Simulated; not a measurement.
# Sc4Si8Rh4, r2SCAN: a self-consistent calculation at fixed positions

Program: an electronic-structure code (development build), plane waves with its own PAW datasets. The cell is strained, with displaced atoms. It was generated, and needn't be a real material.

## Input

Lengths are in Å, energies in eV and positions fractional. Keys for the starting density, mixing and convergence are left out.

```yaml
crystal:
  lattice:
    - [6.351275, -0.079974, -0.031177]
    - [-0.05116, 4.068609, -0.066117]
    - [-0.047157, -0.156331, 9.205941]
  atoms:
    - { symbol: Sc, position: [0.231219, 0.293989, 0.320636] }
    - { symbol: Sc, position: [0.220528, 0.756476, 0.820158] }
    - { symbol: Sc, position: [0.735391, 0.256266, 0.170556] }
    - { symbol: Sc, position: [0.763858, 0.786118, 0.689041] }
    - { symbol: Si, position: [0.252549, 0.138419, 0.022499] }
    - { symbol: Si, position: [0.243776, 0.786292, 0.552489] }
    - { symbol: Si, position: [0.717615, 0.306359, 0.468688] }
    - { symbol: Si, position: [0.762962, 0.768833, 0.969133] }
    - { symbol: Rh, position: [0.547819, 0.218087, 0.892845] }
    - { symbol: Rh, position: [0.931876, 0.787015, 0.393818] }
    - { symbol: Rh, position: [0.097273, 0.243045, 0.595444] }
    - { symbol: Rh, position: [0.431106, 0.776169, 0.106167] }
    - { symbol: Si, position: [0.006015, 0.214103, 0.850425] }
    - { symbol: Si, position: [0.550499, 0.677636, 0.335567] }
    - { symbol: Si, position: [0.45008, 0.271492, 0.645441] }
    - { symbol: Si, position: [0.033581, 0.727423, 0.154534] }
kpoints:
  mp_grid: { grid: [3, 5, 2], shift: [0.0, 0.5, 0.5] }
magnetization:
  spin_polarized: false
scf:
  occupations: { method: fermi_dirac, width: 0.0239 }
  lower_state_search: "off"
hamiltonian:
  pseudopotentials: { kind: paw }
  xc: r2scan
basis:
  ecutwfc: 500
```

## Result

- Free energy: -39345.2493 eV per cell, -2459.0781 eV per atom (its zero depends on the PAW datasets)
- Energy extrapolated to zero smearing: -39345.2441 eV per cell
- Valence electrons: 144
- k-points at the start of the run: 15
- Spin: not polarised

Electrons near each atom are the smooth valence density's integral over a sphere (radii in Å: Sc 1.40, Si 1.40, Rh 1.40). The spheres may overlap, only waves up to 11 Å⁻¹ are summed, and the values aren't ionic charges.

| Atom | Electrons |
|---|---|
| Sc 1 | 9.72 |
| Sc 2 | 10.08 |
| Sc 3 | 9.77 |
| Sc 4 | 9.67 |
| Si 5 | 4.56 |
| Si 6 | 4.15 |
| Si 7 | 3.74 |
| Si 8 | 3.72 |
| Rh 9 | 16.67 |
| Rh 10 | 16.67 |
| Rh 11 | 16.95 |
| Rh 12 | 16.90 |
| Si 13 | 3.81 |
| Si 14 | 3.85 |
| Si 15 | 3.88 |
| Si 16 | 3.75 |

Long-wave Fourier components of the smooth valence density, as its integral over the cell times exp(-iG·r), in electrons:

| h k l | d, Å | Re | Im |
|---|---|---|---|
| 0 0 1 | 9.202 | 0.62 | 0.06 |
| 1 0 0 | 6.349 | 0.68 | -5.02 |
| 1 0 -1 | 5.252 | -38.3 | 0.98 |
| 1 0 1 | 5.200 | -32.3 | 1.66 |
| 0 0 2 | 4.601 | -1.63 | 0.36 |
| 0 1 0 | 4.066 | 8.39 | 0.29 |
| 0 1 -1 | 3.766 | -4.21 | -2.54 |
| 1 0 -2 | 3.745 | 1.25 | -4.60 |
| 1 0 2 | 3.707 | -2.40 | 1.24 |
| 0 1 1 | 3.674 | 10.8 | 5.36 |
| 1 -1 0 | 3.464 | 3.35 | -1.89 |
| 1 1 0 | 3.385 | -3.25 | 5.46 |
| 1 -1 1 | 3.267 | -25.1 | -1.99 |
| 1 -1 -1 | 3.218 | -31.0 | -3.77 |

This state isn't known to be the ground state.
